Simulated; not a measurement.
# Ba3Er2S7, PBE: a self-consistent calculation at fixed positions

Program: an electronic-structure code (development build), plane waves with its own PAW datasets. The cell is a known structure type with other elements put in, then strained and with its atoms displaced. It was generated, and needn't be a real material.

## Input

Lengths are in Å, energies in eV and positions fractional. Keys for the starting density, mixing and convergence are left out.

```yaml
crystal:
  lattice:
    - [-0.011734, 5.05367, 0.037506]
    - [5.183861, -0.011734, -0.021058]
    - [2.639784, 2.425287, -12.672538]
  atoms:
    - { symbol: Ba, position: [0.987318, 0.993606, 0.000932] }
    - { symbol: Ba, position: [0.167997, 0.196454, 0.634934] }
    - { symbol: Ba, position: [0.828353, 0.807218, 0.369907] }
    - { symbol: Er, position: [0.39938, 0.389736, 0.206795] }
    - { symbol: Er, position: [0.604505, 0.608455, 0.797362] }
    - { symbol: S, position: [0.900585, 0.401638, 0.187345] }
    - { symbol: S, position: [0.39874, 0.900235, 0.193949] }
    - { symbol: S, position: [0.091314, 0.597574, 0.815694] }
    - { symbol: S, position: [0.583067, 0.119894, 0.808323] }
    - { symbol: S, position: [0.307444, 0.304916, 0.389492] }
    - { symbol: S, position: [0.687524, 0.69534, 0.604333] }
    - { symbol: S, position: [0.511551, 0.513854, 0.007152] }
kpoints:
  mp_grid: { grid: [4, 4, 2], shift: [0.5, 0.0, 0.0] }
magnetization:
  spin_polarized: false
scf:
  occupations: { method: fermi_dirac }
  lower_state_search: "off"
hamiltonian:
  pseudopotentials: { kind: paw }
  xc: pbe
basis:
  ecutwfc: 420
```

## Result

- Free energy: -48354.7724 eV per cell, -4029.5644 eV per atom (its zero depends on the PAW datasets)
- Energy extrapolated to zero smearing: -48354.2139 eV per cell
- Valence electrons: 116
- k-points at the start of the run: 16
- Spin: not polarised

Electrons near each atom are the smooth valence density's integral over a sphere (radii in Å: Ba 1.40, Er 1.40, S 1.32). The spheres may overlap, only waves up to 11 Å⁻¹ are summed, and the values aren't ionic charges.

| Atom | Electrons |
|---|---|
| Ba 1 | 7.28 |
| Ba 2 | 7.31 |
| Ba 3 | 7.32 |
| Er 4 | 20.39 |
| Er 5 | 20.27 |
| S 6 | 5.35 |
| S 7 | 5.33 |
| S 8 | 5.36 |
| S 9 | 5.35 |
| S 10 | 5.39 |
| S 11 | 5.34 |
| S 12 | 5.25 |

Long-wave Fourier components of the smooth valence density, as its integral over the cell times exp(-iG·r), in electrons:

| h k l | d, Å | Re | Im |
|---|---|---|---|
| 0 0 1 | 12.679 | 14.1 | -0.53 |
| 0 0 2 | 6.340 | -34.4 | 0.68 |
| 0 1 1 | 5.087 | -25.5 | 0.30 |
| 0 1 0 | 5.071 | -25.9 | 0.00 |
| 1 0 0 | 4.970 | -25.0 | 0.99 |
| 1 0 1 | 4.942 | -25.9 | 1.38 |
| 0 1 2 | 4.435 | 8.51 | 1.54 |
| 0 1 -1 | 4.403 | 11.0 | 0.68 |
| 1 0 -1 | 4.366 | 10.4 | 0.33 |
| 1 0 2 | 4.309 | 11.2 | 1.27 |
| 0 0 3 | 4.226 | -19.0 | 0.59 |
| 0 1 3 | 3.640 | 34.0 | -0.64 |
| 1 -1 0 | 3.627 | 42.5 | -1.05 |
| 0 1 -2 | 3.610 | 34.2 | 2.19 |

This state isn't known to be the ground state.
